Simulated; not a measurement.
# Be2Li2P2, LDA: a self-consistent calculation at fixed positions

Program: an electronic-structure code (development build), plane waves with its own PAW datasets. The cell is a known structure type with other elements put in, at an estimated volume, with no exact symmetry. It was generated, and needn't be a real material.

## Input

Lengths are in Å, energies in eV and positions fractional. Keys for the starting density, mixing and convergence are left out.

```yaml
crystal:
  lattice:
    - [3.49074547, -0.06893341, 0.00989802]
    - [-0.06893341, 3.44596133, 0.0250217]
    - [0.01650691, 0.04172819, 5.95532672]
  atoms:
    - { symbol: Be, position: [0.962061, 0.005728, 0.008842] }
    - { symbol: Be, position: [0.461444, 0.505616, 0.003244] }
    - { symbol: Li, position: [0.442556, 0.974693, 0.659789] }
    - { symbol: Li, position: [0.935049, 0.592407, 0.378658] }
    - { symbol: P, position: [0.596868, 0.01277, 0.280087] }
    - { symbol: P, position: [0.998066, 0.498353, 0.806438] }
kpoints:
  mp_grid: { grid: [5, 5, 3], shift: [0.0, 0.5, 0.5] }
magnetization:
  spin_polarized: false
scf:
  occupations: { method: fermi_dirac }
  lower_state_search: "off"
hamiltonian:
  pseudopotentials: { kind: paw }
  xc: lda
basis:
  ecutwfc: 420
```

## Result

- Free energy: -2033.7777 eV per cell, -338.9629 eV per atom (its zero depends on the PAW datasets)
- Energy extrapolated to zero smearing: -2033.7684 eV per cell
- Valence electrons: 20
- k-points at the start of the run: 38
- Spin: not polarised

Electrons near each atom are the smooth valence density's integral over a sphere (radii in Å: Be 1.31, Li 1.40, P 1.39). The spheres may overlap, only waves up to 11 Å⁻¹ are summed, and the values aren't ionic charges.

| Atom | Electrons |
|---|---|
| Be 1 | 2.47 |
| Be 2 | 2.29 |
| Li 3 | 3.08 |
| Li 4 | 3.40 |
| P 5 | 4.76 |
| P 6 | 4.96 |

Long-wave Fourier components of the smooth valence density, as the integral over the cell of the density times exp(-iG·r), in electrons:

| h k l | d, Å | Re | Im |
|---|---|---|---|
| 0 0 1 | 5.955 | 0.33 | 0.01 |
| 1 0 0 | 3.489 | 0.45 | 1.56 |
| 0 1 0 | 3.444 | 0.30 | 1.25 |
| 1 0 1 | 3.018 | 2.89 | 0.23 |
| 1 0 -1 | 3.002 | -1.52 | -0.95 |
| 0 1 1 | 3.000 | -0.51 | -1.87 |
| 0 0 2 | 2.977 | -2.67 | 2.01 |
| 0 1 -1 | 2.963 | -1.17 | -0.01 |
| 1 -1 0 | 2.501 | -4.01 | -0.94 |
| 1 1 0 | 2.403 | -4.22 | 0.20 |
| 1 -1 -1 | 2.311 | 2.01 | 2.09 |
| 1 -1 1 | 2.301 | 1.48 | 0.31 |
| 1 0 2 | 2.272 | -0.54 | 2.95 |
| 0 1 2 | 2.268 | -1.50 | -3.10 |

This state isn't known to be the ground state.
